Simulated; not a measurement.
# Pb3Ti3O9, PBE: a self-consistent calculation at fixed positions

Program: an electronic-structure code (development build), plane waves with its own PAW datasets. The cell is a slab in vacuum. It was generated, and needn't be a real material.

## Input

Lengths are in Å, energies in eV and positions fractional. Keys for the starting density, mixing and convergence are left out.

```yaml
crystal:
  lattice:
    - [3.968677, 0.0, 0.0]
    - [0.000407, 4.048577, 0.0]
    - [0.0, 0.0, 25.79222356]
  atoms:
    - { symbol: Pb, position: [0.009553, 0.99127, 0.31022367] }
    - { symbol: Pb, position: [0.011398, 0.995003, 0.45822151] }
    - { symbol: Pb, position: [0.000559, 0.000443, 0.61525638] }
    - { symbol: Ti, position: [0.50528, 0.51684, 0.38354731] }
    - { symbol: Ti, position: [0.504242, 0.533982, 0.53682984] }
    - { symbol: Ti, position: [0.510284, 0.518125, 0.69220108] }
    - { symbol: O, position: [0.505394, 0.071473, 0.38472159] }
    - { symbol: O, position: [0.495929, 0.059096, 0.53704743] }
    - { symbol: O, position: [0.516347, 0.074051, 0.69487739] }
    - { symbol: O, position: [0.009437, 0.579759, 0.38490705] }
    - { symbol: O, position: [0.006362, 0.56768, 0.53702632] }
    - { symbol: O, position: [0.999284, 0.580835, 0.69247743] }
    - { symbol: O, position: [0.513262, 0.559857, 0.30512261] }
    - { symbol: O, position: [0.499059, 0.560291, 0.45925256] }
    - { symbol: O, position: [0.485621, 0.577339, 0.61286377] }
kpoints:
  mp_grid: { grid: [5, 5, 1], shift: [0.0, 0.5, 0.0] }
magnetization:
  spin_polarized: false
scf:
  occupations: { method: fermi_dirac }
hamiltonian:
  pseudopotentials: { kind: paw }
  xc: pbe
basis:
  ecutwfc: 420
efield:
  axis: 3
  dipole_correction: true
```

## Result

- Free energy: -48335.2482 eV per cell, -3222.3499 eV per atom (its zero depends on the PAW datasets)
- Energy extrapolated to zero smearing: -48335.2481 eV per cell
- Valence electrons: 132
- k-points at the start of the run: 13
- Spin: not polarised

Electrons near each atom are the smooth valence density's integral over a sphere (radii in Å: Pb 1.40, Ti 1.40, O 0.95). The spheres may overlap, only waves up to 11 Å⁻¹ are summed, and the values aren't ionic charges.

| Atom | Electrons |
|---|---|
| Pb 1 | 11.74 |
| Pb 2 | 11.79 |
| Pb 3 | 11.77 |
| Ti 4 | 11.91 |
| Ti 5 | 11.70 |
| Ti 6 | 11.51 |
| O 7 | 5.70 |
| O 8 | 5.65 |
| O 9 | 5.64 |
| O 10 | 5.69 |
| O 11 | 5.67 |
| O 12 | 5.63 |
| O 13 | 5.53 |
| O 14 | 5.69 |
| O 15 | 5.65 |

Long-wave Fourier components of the smooth valence density, as its integral over the cell times exp(-iG·r), in electrons:

| h k l | d, Å | Re | Im |
|---|---|---|---|
| 0 0 1 | 25.792 | -90.6 | 1.43 |
| 0 0 2 | 12.896 | 11.0 | 0.83 |
| 0 0 3 | 8.597 | 29.3 | -4.11 |
| 0 0 4 | 6.448 | -11.5 | 2.26 |
| 0 0 5 | 5.158 | -15.8 | 5.63 |
| 0 0 6 | 4.299 | 10.7 | -12.6 |
| 0 1 0 | 4.049 | -11.1 | 11.3 |
| 0 1 1 | 4.000 | 8.16 | -14.0 |
| 0 1 -1 | 4.000 | 7.03 | -2.00 |
| 1 0 0 | 3.969 | -13.0 | -0.16 |
| 1 0 1 | 3.922 | 7.93 | -5.22 |
| 1 0 -1 | 3.922 | 9.68 | 6.65 |
| 0 1 2 | 3.863 | -0.59 | 3.43 |
| 0 1 -2 | 3.863 | -1.16 | -0.21 |

This state isn't known to be the ground state.
